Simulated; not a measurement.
# Zr2N2, PBE: a self-consistent calculation at fixed positions

Program: an electronic-structure code (development build), plane waves with its own PAW datasets. The cell is a known structure type with other elements put in, at an estimated volume. It was generated, and needn't be a real material.

## Input

Lengths are in Å, energies in eV and positions fractional. Keys for the starting density, mixing and convergence are left out.

```yaml
crystal:
  lattice:
    - [3.097765, 0.0, 0.0]
    - [0.0, 3.097765, 0.0]
    - [0.0, 0.0, 5.506168]
  atoms:
    - { symbol: Zr, position: [0.0, 0.5, 0.19] }
    - { symbol: Zr, position: [0.5, 0.0, 0.81] }
    - { symbol: "N", position: [0.0, 0.5, 0.69] }
    - { symbol: "N", position: [0.5, 0.0, 0.31] }
kpoints:
  mp_grid: { grid: [6, 6, 3], shift: [0.0, 0.0, 0.0] }
magnetization:
  spin_polarized: false
scf:
  occupations: { method: cold, width: 0.0713 }
  lower_state_search: "off"
hamiltonian:
  pseudopotentials: { kind: paw }
  xc: pbe
basis:
  ecutwfc: 420
```

## Result

- Free energy: -9139.7766 eV per cell, -2284.9442 eV per atom (its zero depends on the PAW datasets)
- Energy extrapolated to zero smearing: -9139.7765 eV per cell
- Valence electrons: 34
- k-points at the start of the run: 20
- Spin: not polarised

Electrons near each atom are the smooth valence density's integral over a sphere (radii in Å: Zr 1.40, N 1.02). The spheres may overlap, only waves up to 11 Å⁻¹ are summed, and the values aren't ionic charges.

| Atom | Electrons |
|---|---|
| Zr 1 | 10.28 |
| Zr 2 | 10.28 |
| N 3 | 4.81 |
| N 4 | 4.81 |

Long-wave Fourier components of the smooth valence density, as its integral over the cell times exp(-iG·r), in electrons:

| h k l | d, Å | Re | Im |
|---|---|---|---|
| 0 0 1 | 5.506 | 3.65 | 0.00 |
| 0 0 2 | 2.753 | -12.5 | 0.00 |
| 0 1 1 | 2.700 | 0.00 | 3.82 |
| 0 1 -1 | 2.700 | 0.00 | -3.82 |
| 1 0 1 | 2.700 | 0.00 | -3.82 |
| 1 0 -1 | 2.700 | 0.00 | 3.82 |
| 1 1 0 | 2.191 | -12.1 | 0.00 |
| 1 -1 0 | 2.191 | -12.1 | 0.00 |
| 0 1 2 | 2.058 | 0.00 | 7.58 |
| 0 1 -2 | 2.058 | 0.00 | -7.58 |
| 1 0 2 | 2.058 | 0.00 | -7.58 |
| 1 0 -2 | 2.058 | 0.00 | 7.58 |
| 1 1 1 | 2.035 | -0.88 | 0.00 |
| 1 1 -1 | 2.035 | -0.88 | 0.00 |

This state isn't known to be the ground state.
